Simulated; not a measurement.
# I2O4Cl2Te2, PBE: a self-consistent calculation at fixed positions

Program: an electronic-structure code (development build), plane waves with its own PAW datasets. The cell is a known structure type with other elements put in, then strained and with its atoms displaced. It was generated, and needn't be a real material.

## Input

Lengths are in Å, energies in eV and positions fractional. Keys for the starting density, mixing and convergence are left out.

```yaml
crystal:
  lattice:
    - [6.057162, -0.008607, 0.000868]
    - [3.037994, -6.564528, -0.017334]
    - [-0.000818, -0.015317, -5.745133]
  atoms:
    - { symbol: I, position: [0.841787, 0.279594, 0.701918] }
    - { symbol: I, position: [0.162153, 0.752356, 0.270044] }
    - { symbol: O, position: [0.288119, 0.991303, 0.969764] }
    - { symbol: O, position: [0.711377, 0.01722, 0.497054] }
    - { symbol: O, position: [0.743823, 0.991615, 0.994274] }
    - { symbol: O, position: [0.26041, 0.987481, 0.456005] }
    - { symbol: Cl, position: [0.2776, 0.502216, 0.746461] }
    - { symbol: Cl, position: [0.779887, 0.485694, 0.223074] }
    - { symbol: Te, position: [0.587595, 0.836362, 0.740792] }
    - { symbol: Te, position: [0.414107, 0.164597, 0.226573] }
kpoints:
  mp_grid: { grid: [4, 3, 3], shift: [0.0, 0.5, 0.5] }
magnetization:
  spin_polarized: false
scf:
  occupations: { method: cold, width: 0.0176 }
  lower_state_search: "off"
hamiltonian:
  pseudopotentials: { kind: paw }
  xc: pbe
basis:
  ecutwfc: 420
```

## Result

- Free energy: -33404.6194 eV per cell, -3340.4619 eV per atom (its zero depends on the PAW datasets)
- Energy extrapolated to zero smearing: -33404.6193 eV per cell
- Valence electrons: 104
- k-points at the start of the run: 19
- Spin: not polarised

Electrons near each atom are the smooth valence density's integral over a sphere (radii in Å: I 1.40, O 0.95, Cl 1.28, Te 1.40). The spheres may overlap, only waves up to 11 Å⁻¹ are summed, and the values aren't ionic charges.

| Atom | Electrons |
|---|---|
| I 1 | 14.80 |
| I 2 | 14.84 |
| O 3 | 5.48 |
| O 4 | 5.45 |
| O 5 | 5.42 |
| O 6 | 5.44 |
| Cl 7 | 6.06 |
| Cl 8 | 6.06 |
| Te 9 | 13.73 |
| Te 10 | 13.68 |

Long-wave Fourier components of the smooth valence density, as its integral over the cell times exp(-iG·r), in electrons:

| h k l | d, Å | Re | Im |
|---|---|---|---|
| 0 1 0 | 6.560 | 21.9 | 0.18 |
| 0 0 1 | 5.745 | -3.86 | -0.64 |
| 1 1 0 | 5.505 | -2.20 | -2.36 |
| 1 0 0 | 5.493 | -10.1 | -0.01 |
| 0 1 1 | 4.333 | 5.05 | -2.03 |
| 0 1 -1 | 4.311 | -3.67 | 3.48 |
| 1 1 1 | 3.979 | 9.20 | 0.84 |
| 1 0 -1 | 3.975 | 19.5 | -0.08 |
| 1 1 -1 | 3.971 | -20.4 | 2.86 |
| 1 0 1 | 3.965 | -26.1 | -3.71 |
| 1 2 0 | 3.551 | -18.0 | 3.46 |
| 1 -1 0 | 3.541 | -24.0 | -1.60 |
| 0 2 0 | 3.280 | -3.87 | 5.59 |
| 2 1 0 | 3.029 | 27.1 | -5.07 |

This state isn't known to be the ground state.
